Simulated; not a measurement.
# Ag6Be12Ni6Er3In3, a composed functional: a self-consistent calculation at fixed positions

Program: an electronic-structure code (development build), plane waves with its own PAW datasets. The cell is a stack of two films. It was generated, and needn't be a real material.

## Input

Lengths are in Å, energies in eV and positions fractional. Keys for the starting density, mixing and convergence are left out.

```yaml
crystal:
  lattice:
    - [4.572952, 0.052696, 0.019798]
    - [2.332112, 3.88669, 0.023401]
    - [0.099625, 0.078454, 22.210163]
  atoms:
    - { symbol: Ag, position: [0.498965, 0.648334, 0.037262] }
    - { symbol: Ag, position: [0.763547, 0.033192, 0.184382] }
    - { symbol: Ag, position: [0.162669, 0.29967, 0.341562] }
    - { symbol: Ag, position: [0.824179, 0.994049, 0.066251] }
    - { symbol: Ag, position: [0.187003, 0.310494, 0.233247] }
    - { symbol: Ag, position: [0.48005, 0.670139, 0.38705] }
    - { symbol: Be, position: [0.314731, 0.517023, 0.126976] }
    - { symbol: Be, position: [0.640432, 0.834325, 0.280174] }
    - { symbol: Be, position: [0.981611, 0.175737, 0.441905] }
    - { symbol: Be, position: [0.147831, 0.269066, 0.044957] }
    - { symbol: Be, position: [0.478165, 0.660423, 0.201369] }
    - { symbol: Be, position: [0.84601, 0.961839, 0.372519] }
    - { symbol: Be, position: [0.303687, 0.981349, 0.135674] }
    - { symbol: Be, position: [0.645801, 0.287384, 0.281187] }
    - { symbol: Be, position: [0.963635, 0.661044, 0.44483] }
    - { symbol: Be, position: [0.796929, 0.482461, 0.126581] }
    - { symbol: Be, position: [0.168063, 0.804207, 0.293286] }
    - { symbol: Be, position: [0.457315, 0.132418, 0.442811] }
    - { symbol: Ni, position: [0.228379, 0.002601, 0.637696] }
    - { symbol: Ni, position: [0.631996, 0.3649, 0.810847] }
    - { symbol: Ni, position: [0.969751, 0.720584, 0.972238] }
    - { symbol: Ni, position: [0.58796, 0.383193, 0.542987] }
    - { symbol: Ni, position: [0.948451, 0.669377, 0.726204] }
    - { symbol: Ni, position: [0.247461, 0.990115, 0.889747] }
    - { symbol: Er, position: [0.926196, 0.64919, 0.59347] }
    - { symbol: Er, position: [0.280453, 0.007368, 0.761501] }
    - { symbol: Er, position: [0.571399, 0.357088, 0.935692] }
    - { symbol: In, position: [0.253739, 0.028462, 0.508344] }
    - { symbol: In, position: [0.607179, 0.338716, 0.682261] }
    - { symbol: In, position: [0.885307, 0.673197, 0.838371] }
kpoints:
  mp_grid: { grid: [5, 5, 1], shift: [0.0, 0.5, 0.0] }
magnetization:
  spin_polarized: false
scf:
  occupations: { method: fermi_dirac }
  lower_state_search: "off"
hamiltonian:
  pseudopotentials: { kind: paw }
  xc:
    exchange: { pbe: { weight: 1.0, kappa: 0.651, mu: 0.2781 } }
    correlation: pbe
basis:
  ecutwfc: 420
```

## Result

- Free energy: -135421.3315 eV per cell, -4514.0444 eV per atom (its zero depends on the PAW datasets)
- Energy extrapolated to zero smearing: -135420.3417 eV per cell
- Valence electrons: 351
- k-points at the start of the run: 13
- Spin: not polarised

Electrons near each atom are the smooth valence density's integral over a sphere (radii in Å: Ag 1.40, Be 1.31, Ni 1.38, Er 1.40, In 1.40). The spheres may overlap, only waves up to 11 Å⁻¹ are summed, and the values aren't ionic charges.

| Atom | Electrons |
|---|---|
| Ag 1 | 18.54 |
| Ag 2 | 18.50 |
| Ag 3 | 18.50 |
| Ag 4 | 18.49 |
| Ag 5 | 18.57 |
| Ag 6 | 18.39 |
| Be 7 | 2.31 |
| Be 8 | 2.28 |
| Be 9 | 3.05 |
| Be 10 | 1.95 |
| Be 11 | 2.39 |
| Be 12 | 2.27 |
| Be 13 | 2.37 |
| Be 14 | 2.30 |
| Be 15 | 2.04 |
| Be 16 | 2.34 |
| Be 17 | 2.23 |
| Be 18 | 2.79 |
| Ni 19 | 17.60 |
| Ni 20 | 17.72 |
| Ni 21 | 17.76 |
| Ni 22 | 17.54 |
| Ni 23 | 17.70 |
| Ni 24 | 17.46 |
| Er 25 | 20.16 |
| Er 26 | 20.27 |
| Er 27 | 20.31 |
| In 28 | 12.18 |
| In 29 | 11.64 |
| In 30 | 11.76 |

Long-wave Fourier components of the smooth valence density, as its integral over the cell times exp(-iG·r), in electrons:

| h k l | d, Å | Re | Im |
|---|---|---|---|
| 0 0 1 | 22.209 | 17.6 | 40.9 |
| 0 0 2 | 11.105 | -4.50 | -0.84 |
| 0 0 3 | 7.403 | 17.2 | 12.7 |
| 0 0 4 | 5.552 | 4.25 | -12.6 |
| 0 0 5 | 4.442 | 31.3 | 23.0 |
| 1 1 0 | 3.974 | 9.92 | -7.50 |
| 1 1 1 | 3.920 | 38.5 | 45.1 |
| 1 1 -1 | 3.905 | 6.74 | 17.7 |
| 1 0 0 | 3.894 | -3.59 | -2.94 |
| 0 1 0 | 3.860 | -0.92 | 0.45 |
| 1 0 1 | 3.838 | -4.64 | 30.5 |
| 1 0 -1 | 3.833 | 1.96 | 25.9 |
| 0 1 1 | 3.807 | -6.16 | 8.90 |
| 0 1 -1 | 3.798 | 32.6 | 14.6 |

This state isn't known to be the ground state.
